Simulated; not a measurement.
# GeNi3Ba7, a composed functional: a self-consistent calculation at fixed positions

Program: an electronic-structure code (development build), plane waves with its own PAW datasets. The system is an isolated atom, molecule or cluster in a periodic box.

## Input

Lengths are in Å, energies in eV and positions fractional. Keys for the starting density, mixing and convergence are left out.

```yaml
crystal:
  lattice:
    - [14.339677, 0.0, 0.0]
    - [0.0, 15.485382, 0.0]
    - [0.0, 0.0, 15.449454]
  atoms:
    - { symbol: Ge, position: [0.523375963, 0.507037611, 0.503519758] }
    - { symbol: Ni, position: [0.6802104, 0.50111655, 0.50022559] }
    - { symbol: Ni, position: [0.416539746, 0.413578798, 0.443413205] }
    - { symbol: Ba, position: [0.660315593, 0.626554798, 0.353040315] }
    - { symbol: Ni, position: [0.580957473, 0.42412135, 0.390283429] }
    - { symbol: Ba, position: [0.596784302, 0.29612958, 0.532090442] }
    - { symbol: Ba, position: [0.576299161, 0.70387042, 0.571615743] }
    - { symbol: Ba, position: [0.629162237, 0.505471426, 0.703181762] }
    - { symbol: Ba, position: [0.402490322, 0.542464697, 0.296818238] }
    - { symbol: Ba, position: [0.3197896, 0.617328696, 0.518720768] }
    - { symbol: Ba, position: [0.363745275, 0.417982216, 0.651561549] }
kpoints:
  mp_grid: { grid: [1, 1, 1], shift: [0.0, 0.0, 0.0] }
magnetization:
  spin_polarized: false
scf:
  occupations: { method: fermi_dirac }
  lower_state_search: "off"
hamiltonian:
  pseudopotentials: { kind: paw }
  xc: { exchange: r2scan, correlation: pbesol }
basis:
  ecutwfc: 500
```

## Result

- Free energy: -63669.5142 eV per cell, -5788.1377 eV per atom (its zero depends on the PAW datasets)
- Energy extrapolated to zero smearing: -63669.2105 eV per cell
- Valence electrons: 138
- k-points at the start of the run: 1
- Spin: not polarised

Electrons near each atom are the smooth valence density's integral over a sphere (radii in Å: Ge 1.40, Ni 1.38, Ba 1.40). The spheres may overlap, only waves up to 11 Å⁻¹ are summed, and the values aren't ionic charges.

| Atom | Electrons |
|---|---|
| Ge 1 | 13.20 |
| Ni 2 | 17.49 |
| Ni 3 | 17.44 |
| Ba 4 | 7.36 |
| Ni 5 | 17.48 |
| Ba 6 | 7.34 |
| Ba 7 | 7.35 |
| Ba 8 | 7.35 |
| Ba 9 | 7.35 |
| Ba 10 | 7.35 |
| Ba 11 | 7.34 |

Long-wave Fourier components of the smooth valence density, as its integral over the cell times exp(-iG·r), in electrons:

| h k l | d, Å | Re | Im |
|---|---|---|---|
| 0 1 0 | 15.485 | -109 | -5.36 |
| 0 0 1 | 15.450 | -106 | -9.98 |
| 1 0 0 | 14.340 | -97.7 | 21.3 |
| 0 1 1 | 10.937 | 82.3 | 17.3 |
| 0 1 -1 | 10.937 | 83.6 | -4.18 |
| 1 1 0 | 10.521 | 74.6 | -7.32 |
| 1 -1 0 | 10.521 | 78.6 | -24.2 |
| 1 0 1 | 10.510 | 76.2 | -8.27 |
| 1 0 -1 | 10.510 | 74.5 | -27.5 |
| 1 1 1 | 8.696 | -55.8 | -6.47 |
| 1 1 -1 | 8.696 | -60.8 | 16.4 |
| 1 -1 1 | 8.696 | -61.3 | 12.6 |
| 1 -1 -1 | 8.696 | -55.2 | 31.6 |
| 0 2 0 | 7.743 | 54.8 | 14.1 |

This state isn't known to be the ground state.
